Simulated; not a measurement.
# SbCa, BLYP: a self-consistent calculation at fixed positions

Program: an electronic-structure code (development build), plane waves with its own PAW datasets. The system is an isolated atom, molecule or cluster in a periodic box.

## Input

Lengths are in Å, energies in eV and positions fractional. Keys for the starting density, mixing and convergence are left out.

```yaml
crystal:
  lattice:
    - [8.815318, 0.0, 0.0]
    - [0.0, 9.721941, 0.0]
    - [0.0, 0.0, 14.859908]
  atoms:
    - { symbol: Sb, position: [0.380421, 0.758011, 0.917209] }
    - { symbol: Ca, position: [0.369821, 0.861258, 0.640653] }
kpoints:
  mp_grid: { grid: [1, 1, 1], shift: [0.0, 0.0, 0.0] }
magnetization:
  spin_polarized: false
scf:
  occupations: { method: fermi_dirac, width: 0.0698 }
  lower_state_search: "off"
hamiltonian:
  pseudopotentials: { kind: paw }
  xc: blyp
basis:
  ecutwfc: 420
```

## Result

- Free energy: -8320.3248 eV per cell, -4160.1624 eV per atom (its zero depends on the PAW datasets)
- Energy extrapolated to zero smearing: -8320.1837 eV per cell
- Valence electrons: 25
- k-points at the start of the run: 1
- Spin: not polarised

Electrons near each atom are the smooth valence density's integral over a sphere (radii in Å: Sb 1.40, Ca 1.40). The spheres may overlap, only waves up to 11 Å⁻¹ are summed, and the values aren't ionic charges.

| Atom | Electrons |
|---|---|
| Sb 1 | 12.83 |
| Ca 2 | 8.20 |

Long-wave Fourier components of the smooth valence density, as its integral over the cell times exp(-iG·r), in electrons:

| h k l | d, Å | Re | Im |
|---|---|---|---|
| 0 0 1 | 14.860 | 6.91 | 14.6 |
| 0 1 0 | 9.722 | 6.49 | 21.1 |
| 1 0 0 | 8.815 | -16.3 | -16.0 |
| 0 1 1 | 8.136 | -15.0 | 12.4 |
| 0 1 -1 | 8.136 | 9.13 | 3.12 |
| 1 0 1 | 7.582 | 4.52 | -13.6 |
| 1 0 -1 | 7.582 | -14.4 | 5.36 |
| 0 0 2 | 7.430 | 5.14 | 3.48 |
| 1 1 0 | 6.530 | 9.47 | -18.2 |
| 1 -1 0 | 6.530 | -17.7 | 9.60 |
| 1 1 1 | 5.979 | 17.6 | 1.40 |
| 1 1 -1 | 5.979 | -4.48 | -8.35 |
| 1 -1 1 | 5.979 | -7.74 | -3.33 |
| 1 -1 -1 | 5.979 | 1.86 | 18.2 |

This state isn't known to be the ground state.
